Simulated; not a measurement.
# F8Cs2As2, PBE: a self-consistent calculation at fixed positions

Program: an electronic-structure code (development build), plane waves with its own PAW datasets. The cell matches entry 7117910 of the Crystallography Open Database, at 1.024 times its volume per atom.

## Input

Lengths are in Å, energies in eV and positions fractional. Keys for the starting density, mixing and convergence are left out.

```yaml
crystal:
  lattice:
    - [6.649255, 0.0, 0.0]
    - [0.0, 4.911191, 0.0]
    - [-3.195545, 0.0, 7.941145]
  atoms:
    - { symbol: F, position: [0.5457, 0.956, 0.704] }
    - { symbol: F, position: [0.4543, 0.456, 0.296] }
    - { symbol: Cs, position: [0.09711, 0.7934, 0.78213] }
    - { symbol: Cs, position: [0.90289, 0.2934, 0.21787] }
    - { symbol: F, position: [0.494, 0.3642, 0.8738] }
    - { symbol: F, position: [0.506, 0.8642, 0.1262] }
    - { symbol: As, position: [0.54168, 0.2912, 0.68915] }
    - { symbol: As, position: [0.45832, 0.7912, 0.31085] }
    - { symbol: F, position: [0.8398, 0.315, 0.8337] }
    - { symbol: F, position: [0.1602, 0.815, 0.1663] }
    - { symbol: F, position: [0.2339, 0.283, 0.5867] }
    - { symbol: F, position: [0.7661, 0.783, 0.4133] }
kpoints:
  mp_grid: { grid: [3, 4, 3], shift: [0.5, 0.5, 0.0] }
magnetization:
  spin_polarized: false
scf:
  occupations: { method: fermi_dirac }
  lower_state_search: "off"
hamiltonian:
  pseudopotentials: { kind: paw }
  xc: pbe
basis:
  ecutwfc: 420
```

## Result

- Free energy: -27527.0111 eV per cell, -2293.9176 eV per atom (its zero depends on the PAW datasets)
- Energy extrapolated to zero smearing: -27527.0111 eV per cell
- Valence electrons: 104
- k-points at the start of the run: 10
- Spin: not polarised

Electrons near each atom are the smooth valence density's integral over a sphere (radii in Å: F 0.96, Cs 1.40, As 1.40). The spheres may overlap, only waves up to 11 Å⁻¹ are summed, and the values aren't ionic charges.

| Atom | Electrons |
|---|---|
| F 1 | 6.82 |
| F 2 | 6.82 |
| Cs 3 | 6.69 |
| Cs 4 | 6.69 |
| F 5 | 6.75 |
| F 6 | 6.75 |
| As 7 | 15.64 |
| As 8 | 15.64 |
| F 9 | 6.72 |
| F 10 | 6.72 |
| F 11 | 6.71 |
| F 12 | 6.71 |

Long-wave Fourier components of the smooth valence density, as the integral over the cell of the density times exp(-iG·r), in electrons:

| h k l | d, Å | Re | Im |
|---|---|---|---|
| 0 0 1 | 7.941 | -6.49 | 0.00 |
| 1 0 0 | 6.169 | -31.9 | 0.00 |
| 1 0 -1 | 6.098 | 13.4 | 0.00 |
| 0 1 1 | 4.177 | 31.2 | -3.13 |
| 0 1 -1 | 4.177 | -31.2 | 3.13 |
| 1 0 1 | 4.175 | 1.26 | 0.00 |
| 1 0 -2 | 4.109 | 27.3 | 0.00 |
| 0 0 2 | 3.971 | -35.5 | 0.00 |
| 1 1 0 | 3.842 | 6.83 | -0.98 |
| 1 -1 0 | 3.842 | -6.83 | -0.98 |
| 1 1 -1 | 3.825 | 37.7 | -4.41 |
| 1 -1 -1 | 3.825 | -37.7 | -4.41 |
| 2 0 -1 | 3.324 | -7.73 | 0.00 |
| 1 1 1 | 3.181 | -7.87 | -4.83 |

This state isn't known to be the ground state.
